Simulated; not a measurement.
# Cl4Pd4, a composed functional: a self-consistent calculation at fixed positions

Program: an electronic-structure code (development build), plane waves with its own PAW datasets. The cell is a known structure type with other elements put in, then strained and with its atoms displaced. It was generated, and needn't be a real material.

## Input

Lengths are in Å, energies in eV and positions fractional. Keys for the starting density, mixing and convergence are left out.

```yaml
crystal:
  lattice:
    - [3.964669, -0.002763, -0.009739]
    - [-0.002763, 3.93747, 0.008985]
    - [-0.027534, 0.025403, 11.14174]
  atoms:
    - { symbol: Cl, position: [0.312434, 0.209942, 0.171819] }
    - { symbol: Cl, position: [0.256224, 0.266311, 0.661083] }
    - { symbol: Cl, position: [0.765787, 0.720687, 0.357467] }
    - { symbol: Cl, position: [0.694131, 0.7131, 0.83793] }
    - { symbol: Pd, position: [0.937229, 0.048485, 0.98681] }
    - { symbol: Pd, position: [0.472891, 0.932314, 0.525294] }
    - { symbol: Pd, position: [0.525581, 0.491393, 0.988708] }
    - { symbol: Pd, position: [0.008484, 0.457809, 0.492458] }
kpoints:
  mp_grid: { grid: [5, 5, 2], shift: [0.0, 0.0, 0.0] }
magnetization:
  spin_polarized: false
scf:
  occupations: { method: gaussian, width: 0.0458 }
  lower_state_search: "off"
hamiltonian:
  pseudopotentials: { kind: paw }
  xc:
    exchange: { pbe: { weight: 1.0, kappa: 1.19, mu: 0.1745 } }
    correlation: pbesol
basis:
  ecutwfc: 420
```

## Result

- Free energy: -32098.1511 eV per cell, -4012.2689 eV per atom (its zero depends on the PAW datasets)
- Energy extrapolated to zero smearing: -32098.1480 eV per cell
- Valence electrons: 100
- k-points at the start of the run: 26
- Spin: not polarised

Electrons near each atom are the smooth valence density's integral over a sphere (radii in Å: Cl 1.28, Pd 1.40). The spheres may overlap, only waves up to 11 Å⁻¹ are summed, and the values aren't ionic charges.

| Atom | Electrons |
|---|---|
| Cl 1 | 6.13 |
| Cl 2 | 6.39 |
| Cl 3 | 6.44 |
| Cl 4 | 6.54 |
| Pd 5 | 17.21 |
| Pd 6 | 17.34 |
| Pd 7 | 17.63 |
| Pd 8 | 17.59 |

Long-wave Fourier components of the smooth valence density, as its integral over the cell times exp(-iG·r), in electrons:

| h k l | d, Å | Re | Im |
|---|---|---|---|
| 0 0 1 | 11.142 | -0.91 | 4.79 |
| 0 0 2 | 5.571 | 51.8 | 2.12 |
| 1 0 0 | 3.965 | -3.79 | 4.45 |
| 0 1 0 | 3.937 | -2.57 | -2.88 |
| 1 0 -1 | 3.741 | -2.74 | 13.0 |
| 1 0 1 | 3.729 | -3.20 | 7.19 |
| 0 1 1 | 3.718 | 0.03 | -5.78 |
| 0 0 3 | 3.714 | 0.39 | 9.74 |
| 0 1 -1 | 3.707 | 1.98 | -7.88 |
| 1 0 -2 | 3.238 | 16.1 | -0.40 |
| 1 0 2 | 3.223 | -13.5 | 10.9 |
| 0 1 2 | 3.222 | -12.3 | -7.73 |
| 0 1 -2 | 3.208 | 9.13 | 4.85 |
| 1 -1 0 | 2.796 | 9.60 | 8.70 |

This state isn't known to be the ground state.
